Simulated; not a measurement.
# Eu3Si6, PBE: a self-consistent calculation at fixed positions

Program: an electronic-structure code (development build), plane waves with its own PAW datasets. The system is an isolated atom, molecule or cluster in a periodic box.

## Input

Lengths are in Å, energies in eV and positions fractional. Keys for the starting density, mixing and convergence are left out.

```yaml
crystal:
  lattice:
    - [15.986308, 0.0, 0.0]
    - [0.0, 15.986308, 0.0]
    - [0.0, 0.0, 15.986308]
  atoms:
    - { symbol: Eu, position: [0.5, 0.5, 0.5] }
    - { symbol: Si, position: [0.376626147, 0.571229884, 0.387886524] }
    - { symbol: Si, position: [0.500001234, 0.357538095, 0.387886524] }
    - { symbol: Si, position: [0.376623679, 0.428770116, 0.612113476] }
    - { symbol: Si, position: [0.623373853, 0.428770116, 0.612113476] }
    - { symbol: Si, position: [0.499998766, 0.642461905, 0.612113476] }
    - { symbol: Si, position: [0.623376321, 0.571229884, 0.387886524] }
    - { symbol: Eu, position: [0.746750174, 0.5, 0.5] }
    - { symbol: Eu, position: [0.376624913, 0.286308211, 0.5] }
kpoints:
  mp_grid: { grid: [1, 1, 1], shift: [0.0, 0.0, 0.0] }
magnetization:
  spin_polarized: false
scf:
  occupations: { method: fermi_dirac }
  lower_state_search: "off"
hamiltonian:
  pseudopotentials: { kind: paw }
  xc: pbe
basis:
  ecutwfc: 420
```

## Result

- Free energy: -30076.8752 eV per cell, -3341.8750 eV per atom (its zero depends on the PAW datasets)
- Energy extrapolated to zero smearing: -30075.4355 eV per cell
- Valence electrons: 75
- k-points at the start of the run: 1
- Spin: not polarised

Electrons near each atom are the smooth valence density's integral over a sphere (radii in Å: Eu 1.40, Si 1.40). The spheres may overlap, only waves up to 11 Å⁻¹ are summed, and the values aren't ionic charges.

| Atom | Electrons |
|---|---|
| Eu 1 | 14.83 |
| Si 2 | 2.63 |
| Si 3 | 2.82 |
| Si 4 | 2.81 |
| Si 5 | 2.82 |
| Si 6 | 2.63 |
| Si 7 | 2.81 |
| Eu 8 | 14.75 |
| Eu 9 | 14.75 |

Long-wave Fourier components of the smooth valence density, as its integral over the cell times exp(-iG·r), in electrons:

| h k l | d, Å | Re | Im |
|---|---|---|---|
| 0 0 1 | 15.986 | -66.8 | 0.00 |
| 0 1 0 | 15.986 | -55.7 | -15.9 |
| 1 0 0 | 15.986 | -47.8 | 4.98 |
| 0 1 1 | 11.304 | 50.0 | 15.4 |
| 0 1 -1 | 11.304 | 49.0 | 15.5 |
| 1 0 1 | 11.304 | 41.9 | -4.78 |
| 1 0 -1 | 11.304 | 41.7 | -4.89 |
| 1 1 0 | 11.304 | 22.9 | -2.10 |
| 1 -1 0 | 11.304 | 44.3 | -24.4 |
| 1 1 1 | 9.230 | -18.0 | 2.14 |
| 1 1 -1 | 9.230 | -19.5 | 2.01 |
| 1 -1 1 | 9.230 | -40.5 | 23.8 |
| 1 -1 -1 | 9.230 | -38.8 | 23.8 |
| 0 0 2 | 7.993 | 48.7 | 0.00 |

This state isn't known to be the ground state.
